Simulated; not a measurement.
# Ho4In2Ge4, r2SCAN: a self-consistent calculation at fixed positions

Program: an electronic-structure code (development build), plane waves with its own PAW datasets. The cell is a slab in vacuum. It was generated, and needn't be a real material.

## Input

Lengths are in Å, energies in eV and positions fractional. Keys for the starting density, mixing and convergence are left out.

```yaml
crystal:
  lattice:
    - [7.545585, 0.0, 0.0]
    - [0.117552, 4.068636, 0.0]
    - [0.0, 0.0, 17.54936]
  atoms:
    - { symbol: Ho, position: [0.682834, 0.506564, 0.047172] }
    - { symbol: Ho, position: [0.192402, 0.4985, 0.104913] }
    - { symbol: Ho, position: [0.373849, 0.486075, 0.306963] }
    - { symbol: Ho, position: [0.857978, 0.502481, 0.248787] }
    - { symbol: In, position: [0.067862, 0.005508, 0.379234] }
    - { symbol: In, position: [0.5251, 0.981449, 0.175787] }
    - { symbol: Ge, position: [0.90353, 0.990867, 0.127118] }
    - { symbol: Ge, position: [0.377664, 0.004885, 0.027014] }
    - { symbol: Ge, position: [0.157651, 0.995107, 0.226374] }
    - { symbol: Ge, position: [0.666677, 0.990861, 0.329057] }
kpoints:
  mp_grid: { grid: [3, 5, 1], shift: [0.5, 0.5, 0.0] }
magnetization:
  spin_polarized: false
scf:
  occupations: { method: fermi_dirac }
  lower_state_search: standard
hamiltonian:
  pseudopotentials: { kind: paw }
  xc: r2scan
basis:
  ecutwfc: 500
```

## Result

- Free energy: -73750.3555 eV per cell, -7375.0355 eV per atom (its zero depends on the PAW datasets)
- Energy extrapolated to zero smearing: -73749.5846 eV per cell
- Valence electrons: 166
- k-points at the start of the run: 8
- Spin: not polarised

Electrons near each atom are the smooth valence density's integral over a sphere (radii in Å: Ho 1.40, In 1.40, Ge 1.40). The spheres may overlap, only waves up to 11 Å⁻¹ are summed, and the values aren't ionic charges.

| Atom | Electrons |
|---|---|
| Ho 1 | 18.86 |
| Ho 2 | 18.94 |
| Ho 3 | 18.87 |
| Ho 4 | 18.94 |
| In 5 | 11.37 |
| In 6 | 11.50 |
| Ge 7 | 13.09 |
| Ge 8 | 12.90 |
| Ge 9 | 13.16 |
| Ge 10 | 12.89 |

Long-wave Fourier components of the smooth valence density, as its integral over the cell times exp(-iG·r), in electrons:

| h k l | d, Å | Re | Im |
|---|---|---|---|
| 0 0 1 | 17.549 | 44.2 | -117 |
| 0 0 2 | 8.775 | -27.6 | -25.7 |
| 1 0 0 | 7.542 | -1.54 | -3.53 |
| 1 0 1 | 6.929 | -10.1 | -4.94 |
| 1 0 -1 | 6.929 | -5.48 | 6.47 |
| 0 0 3 | 5.850 | 24.8 | -12.8 |
| 1 0 2 | 5.720 | -11.7 | -7.11 |
| 1 0 -2 | 5.720 | -10.8 | 5.92 |
| 1 0 3 | 4.622 | -29.6 | 2.14 |
| 1 0 -3 | 4.622 | -20.4 | 4.08 |
| 0 0 4 | 4.387 | 0.34 | -39.8 |
| 0 1 0 | 4.069 | -0.20 | 1.43 |
| 0 1 1 | 3.963 | -8.45 | 1.38 |
| 0 1 -1 | 3.963 | -10.7 | 1.75 |

This state isn't known to be the ground state.
